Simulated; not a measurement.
# SeHo, PBE: a self-consistent calculation at fixed positions

Program: an electronic-structure code (development build), plane waves with its own PAW datasets. The cell matches entry 1538304 of the Crystallography Open Database, at 1.038 times its volume per atom.

## Input

Lengths are in Å, energies in eV and positions fractional. Keys for the starting density, mixing and convergence are left out.

```yaml
crystal:
  lattice:
    - [0.0, 2.868321, 2.868321]
    - [2.868321, 0.0, 2.868321]
    - [2.868321, 2.868321, 0.0]
  atoms:
    - { symbol: Se, position: [0.5, 0.5, 0.5] }
    - { symbol: Ho, position: [0.0, 0.0, 0.0] }
kpoints:
  mp_grid: { grid: [5, 5, 5], shift: [0.0, 0.0, 0.0] }
magnetization:
  spin_polarized: false
scf:
  occupations: { method: fermi_dirac }
  lower_state_search: "off"
hamiltonian:
  pseudopotentials: { kind: paw }
  xc: pbe
basis:
  ecutwfc: 420
```

## Result

- Free energy: -16790.0903 eV per cell, -8395.0452 eV per atom (its zero depends on the PAW datasets)
- Energy extrapolated to zero smearing: -16789.7572 eV per cell
- Valence electrons: 37
- k-points at the start of the run: 10
- Spin: not polarised

Electrons near each atom are the smooth valence density's integral over a sphere (radii in Å: Se 1.40, Ho 1.40). The spheres may overlap, only waves up to 11 Å⁻¹ are summed, and the values aren't ionic charges.

| Atom | Electrons |
|---|---|
| Se 1 | 15.23 |
| Ho 2 | 18.98 |

Long-wave Fourier components of the smooth valence density, as its integral over the cell times exp(-iG·r), in electrons:

| h k l | d, Å | Re | Im |
|---|---|---|---|
| 0 0 1 | 3.312 | 2.87 | 0.00 |
| 0 1 0 | 3.312 | 2.87 | 0.00 |
| 1 0 0 | 3.312 | 2.87 | 0.00 |
| 1 1 1 | 3.312 | 2.87 | 0.00 |
| 0 1 1 | 2.868 | 23.8 | 0.00 |
| 1 0 1 | 2.868 | 23.8 | 0.00 |
| 1 1 0 | 2.868 | 23.8 | 0.00 |
| 1 2 1 | 2.028 | 17.5 | 0.00 |
| 2 1 1 | 2.028 | 17.5 | 0.00 |
| 0 1 -1 | 2.028 | 17.5 | 0.00 |
| 1 0 -1 | 2.028 | 17.5 | 0.00 |
| 1 1 2 | 2.028 | 17.5 | 0.00 |
| 1 -1 0 | 2.028 | 17.5 | 0.00 |
| 0 1 2 | 1.730 | 1.16 | 0.00 |

This state isn't known to be the ground state.
